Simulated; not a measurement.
# As2B3, r2SCAN: a self-consistent calculation at fixed positions

Program: an electronic-structure code (development build), plane waves with its own PAW datasets. The cell is a crystal's, with a point defect. It was generated, and needn't be a real material.

## Input

Lengths are in Å, energies in eV and positions fractional. Keys for the starting density, mixing and convergence are left out.

```yaml
crystal:
  lattice:
    - [4.840315, 2.828472, -0.010711]
    - [-1.605048, 2.81394, -0.006201]
    - [-0.002402, -0.009016, 3.380854]
  atoms:
    - { symbol: As, position: [0.998318, 0.963561, 0.992956] }
    - { symbol: As, position: [0.493481, 0.486382, 0.972685] }
    - { symbol: B, position: [0.149261, 0.502126, 0.478114] }
    - { symbol: B, position: [0.338792, 0.939997, 0.490706] }
    - { symbol: B, position: [0.851553, 0.518177, 0.525713] }
kpoints:
  mp_grid: { grid: [3, 6, 5], shift: [0.0, 0.5, 0.0] }
magnetization:
  spin_polarized: false
scf:
  occupations: { method: gaussian, width: 0.2435 }
  lower_state_search: "off"
hamiltonian:
  pseudopotentials: { kind: paw }
  xc: r2scan
basis:
  ecutwfc: 500
```

## Result

- Free energy: -10192.4818 eV per cell, -2038.4964 eV per atom (its zero depends on the PAW datasets)
- Energy extrapolated to zero smearing: -10192.4509 eV per cell
- Valence electrons: 39
- k-points at the start of the run: 45
- Spin: not polarised

Electrons near each atom are the smooth valence density's integral over a sphere (radii in Å: As 1.40, B 1.15). The spheres may overlap, only waves up to 11 Å⁻¹ are summed, and the values aren't ionic charges.

| Atom | Electrons |
|---|---|
| As 1 | 14.09 |
| As 2 | 13.91 |
| B 3 | 3.05 |
| B 4 | 2.71 |
| B 5 | 2.71 |

Long-wave Fourier components of the smooth valence density, as its integral over the cell times exp(-iG·r), in electrons:

| h k l | d, Å | Re | Im |
|---|---|---|---|
| 1 0 0 | 5.606 | 1.56 | -2.37 |
| 0 0 1 | 3.381 | 16.5 | 2.26 |
| 0 1 0 | 3.239 | -1.81 | 2.25 |
| 1 0 -1 | 2.900 | -0.39 | 1.99 |
| 1 0 1 | 2.890 | -1.01 | -0.35 |
| 1 1 0 | 2.817 | 17.1 | 2.43 |
| 2 0 0 | 2.803 | 17.9 | 2.00 |
| 1 -1 0 | 2.792 | 16.5 | -3.24 |
| 0 1 -1 | 2.344 | 0.80 | 1.86 |
| 0 1 1 | 2.334 | 0.86 | -0.36 |
| 1 1 -1 | 2.170 | 16.1 | 1.63 |
| 2 0 -1 | 2.162 | 16.1 | -1.32 |
| 1 1 1 | 2.159 | 15.7 | 4.81 |
| 1 -1 1 | 2.154 | 16.5 | -0.02 |

This state isn't known to be the ground state.
